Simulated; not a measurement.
# Ca2As4In2K4Os3Tb3Ga9, a composed functional: a self-consistent calculation at fixed positions

Program: an electronic-structure code (development build), plane waves with its own PAW datasets. The cell is a stack of two films. It was generated, and needn't be a real material.

## Input

Lengths are in Å, energies in eV and positions fractional. Keys for the starting density, mixing and convergence are left out.

```yaml
crystal:
  lattice:
    - [6.561691, 0.004683, -0.03224]
    - [-0.004687, -6.490405, 0.057523]
    - [-0.071691, -0.127795, 14.050011]
  atoms:
    - { symbol: Ca, position: [0.815375, 0.288717, 0.058322] }
    - { symbol: Ca, position: [0.804417, 0.795733, 0.055161] }
    - { symbol: As, position: [0.52351, 0.533004, 0.164566] }
    - { symbol: As, position: [0.575908, 0.037527, 0.499931] }
    - { symbol: As, position: [0.003226, 0.530059, 0.505667] }
    - { symbol: As, position: [0.077843, 0.05068, 0.164945] }
    - { symbol: In, position: [0.30526, 0.792543, 0.057052] }
    - { symbol: In, position: [0.313984, 0.292153, 0.060513] }
    - { symbol: K, position: [0.524554, 0.542799, 0.414792] }
    - { symbol: K, position: [0.555792, 0.033657, 0.245746] }
    - { symbol: K, position: [0.033199, 0.532944, 0.258551] }
    - { symbol: K, position: [0.063728, 0.045585, 0.421636] }
    - { symbol: Os, position: [0.819467, 0.388595, 0.848634] }
    - { symbol: Os, position: [0.311439, 0.361357, 0.646127] }
    - { symbol: Os, position: [0.307035, 0.870281, 0.857401] }
    - { symbol: Tb, position: [0.334534, 0.862908, 0.647476] }
    - { symbol: Tb, position: [0.805427, 0.870963, 0.849704] }
    - { symbol: Tb, position: [0.835802, 0.367618, 0.650241] }
    - { symbol: Ga, position: [0.819411, 0.876548, 0.647495] }
    - { symbol: Ga, position: [0.11867, 0.165792, 0.761183] }
    - { symbol: Ga, position: [0.515267, 0.173036, 0.765217] }
    - { symbol: Ga, position: [0.524793, 0.174526, 0.932826] }
    - { symbol: Ga, position: [0.107989, 0.166455, 0.939196] }
    - { symbol: Ga, position: [0.095819, 0.581017, 0.938768] }
    - { symbol: Ga, position: [0.519705, 0.588819, 0.937432] }
    - { symbol: Ga, position: [0.537105, 0.580914, 0.769707] }
    - { symbol: Ga, position: [0.101098, 0.558823, 0.766393] }
kpoints:
  mp_grid: { grid: [3, 3, 2], shift: [0.0, 0.0, 0.5] }
magnetization:
  spin_polarized: false
scf:
  occupations: { method: fermi_dirac }
  lower_state_search: "off"
hamiltonian:
  pseudopotentials: { kind: paw }
  xc:
    exchange: { pbe: { weight: 1.0, kappa: 1.036, mu: 0.2154 } }
    correlation: pbesol
basis:
  ecutwfc: 420
```

## Result

- Free energy: -138632.3012 eV per cell, -5134.5297 eV per atom (its zero depends on the PAW datasets)
- Energy extrapolated to zero smearing: -138631.0376 eV per cell
- Valence electrons: 364
- k-points at the start of the run: 9
- Spin: not polarised

Electrons near each atom are the smooth valence density's integral over a sphere (radii in Å: Ca 1.40, As 1.40, In 1.40, K 1.40, Os 1.40, Tb 1.40, Ga 1.40). The spheres may overlap, only waves up to 11 Å⁻¹ are summed, and the values aren't ionic charges.

| Atom | Electrons |
|---|---|
| Ca 1 | 8.79 |
| Ca 2 | 8.66 |
| As 3 | 14.20 |
| As 4 | 13.93 |
| As 5 | 14.04 |
| As 6 | 14.19 |
| In 7 | 11.70 |
| In 8 | 11.91 |
| K 9 | 7.84 |
| K 10 | 7.86 |
| K 11 | 7.85 |
| K 12 | 7.84 |
| Os 13 | 15.11 |
| Os 14 | 14.78 |
| Os 15 | 15.02 |
| Tb 16 | 16.96 |
| Tb 17 | 17.07 |
| Tb 18 | 17.14 |
| Ga 19 | 11.89 |
| Ga 20 | 12.58 |
| Ga 21 | 12.56 |
| Ga 22 | 12.53 |
| Ga 23 | 12.54 |
| Ga 24 | 12.54 |
| Ga 25 | 12.50 |
| Ga 26 | 12.51 |
| Ga 27 | 12.56 |

Long-wave Fourier components of the smooth valence density, as its integral over the cell times exp(-iG·r), in electrons:

| h k l | d, Å | Re | Im |
|---|---|---|---|
| 0 0 1 | 14.048 | 54.4 | 96.1 |
| 0 0 2 | 7.024 | -6.28 | -9.17 |
| 1 0 0 | 6.561 | -5.14 | -13.5 |
| 0 1 0 | 6.490 | -9.68 | -10.7 |
| 1 0 -1 | 5.968 | -3.53 | -13.1 |
| 0 1 1 | 5.932 | 1.65 | -4.91 |
| 1 0 1 | 5.922 | -6.95 | -10.8 |
| 0 1 -1 | 5.851 | -5.79 | 6.39 |
| 1 0 -2 | 4.819 | 12.4 | -2.78 |
| 0 1 2 | 4.810 | -6.31 | 3.84 |
| 1 0 2 | 4.771 | -11.8 | 2.15 |
| 0 1 -2 | 4.724 | 9.96 | 1.34 |
| 0 0 3 | 4.683 | -17.7 | -0.28 |
| 1 -1 0 | 4.617 | -9.03 | -0.76 |

This state isn't known to be the ground state.
